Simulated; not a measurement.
# S8Tl4Au2P2, PBE: a self-consistent calculation at fixed positions

Program: an electronic-structure code (development build), plane waves with its own PAW datasets. The cell matches entry 4027823 of the Crystallography Open Database, at 0.987 times its volume per atom.

## Input

Lengths are in Å, energies in eV and positions fractional. Keys for the starting density, mixing and convergence are left out.

```yaml
crystal:
  lattice:
    - [6.430806, 0.0, 0.0]
    - [0.0, 6.63989, 0.0]
    - [-0.612973, 0.0, 9.132322]
  atoms:
    - { symbol: S, position: [0.8824, 0.4914, 0.2306] }
    - { symbol: S, position: [0.1176, 0.9914, 0.7694] }
    - { symbol: S, position: [0.1176, 0.5086, 0.7694] }
    - { symbol: S, position: [0.8824, 0.0086, 0.2306] }
    - { symbol: Tl, position: [0.4242, 0.25, 0.15382] }
    - { symbol: Tl, position: [0.5758, 0.75, 0.84618] }
    - { symbol: S, position: [0.302, 0.25, 0.5111] }
    - { symbol: S, position: [0.698, 0.75, 0.4889] }
    - { symbol: Au, position: [0.0, 0.5, 0.0] }
    - { symbol: Au, position: [0.0, 0.0, 0.0] }
    - { symbol: P, position: [0.2843, 0.25, 0.7296] }
    - { symbol: P, position: [0.7157, 0.75, 0.2704] }
    - { symbol: Tl, position: [0.7896, 0.25, 0.54139] }
    - { symbol: Tl, position: [0.2104, 0.75, 0.45861] }
    - { symbol: S, position: [0.5623, 0.25, 0.8456] }
    - { symbol: S, position: [0.4377, 0.75, 0.1544] }
kpoints:
  mp_grid: { grid: [3, 3, 2], shift: [0.5, 0.0, 0.0] }
magnetization:
  spin_polarized: false
scf:
  occupations: { method: fermi_dirac }
  lower_state_search: "off"
hamiltonian:
  pseudopotentials: { kind: paw }
  xc: pbe
basis:
  ecutwfc: 420
```

## Result

- Free energy: -80808.6276 eV per cell, -5050.5392 eV per atom (its zero depends on the PAW datasets)
- Energy extrapolated to zero smearing: -80808.6270 eV per cell
- Valence electrons: 148
- k-points at the start of the run: 8
- Spin: not polarised

Electrons near each atom are the smooth valence density's integral over a sphere (radii in Å: S 1.32, Tl 1.40, Au 1.40, P 1.39). The spheres may overlap, only waves up to 11 Å⁻¹ are summed, and the values aren't ionic charges.

| Atom | Electrons |
|---|---|
| S 1 | 5.55 |
| S 2 | 5.55 |
| S 3 | 5.55 |
| S 4 | 5.55 |
| Tl 5 | 11.13 |
| Tl 6 | 11.13 |
| S 7 | 5.45 |
| S 8 | 5.45 |
| Au 9 | 17.95 |
| Au 10 | 17.95 |
| P 11 | 5.65 |
| P 12 | 5.65 |
| Tl 13 | 11.15 |
| Tl 14 | 11.15 |
| S 15 | 5.44 |
| S 16 | 5.44 |

Long-wave Fourier components of the smooth valence density, as the integral over the cell of the density times exp(-iG·r), in electrons:

| h k l | d, Å | Re | Im |
|---|---|---|---|
| 0 0 1 | 9.132 | 23.0 | 0.00 |
| 1 0 0 | 6.416 | 20.3 | 0.00 |
| 1 0 -1 | 5.424 | 12.9 | 0.00 |
| 0 1 1 | 5.370 | 2.69 | 0.00 |
| 0 1 -1 | 5.370 | -2.69 | 0.00 |
| 1 0 1 | 5.092 | 20.2 | 0.00 |
| 1 1 0 | 4.614 | -0.32 | 0.00 |
| 1 -1 0 | 4.614 | 0.32 | 0.00 |
| 0 0 2 | 4.566 | 23.5 | 0.00 |
| 1 1 -1 | 4.200 | -18.3 | 0.00 |
| 1 -1 -1 | 4.200 | 18.3 | 0.00 |
| 1 1 1 | 4.041 | -5.24 | 0.00 |
| 1 -1 1 | 4.041 | 5.24 | 0.00 |
| 1 0 -2 | 3.844 | 29.4 | 0.00 |

This state isn't known to be the ground state.
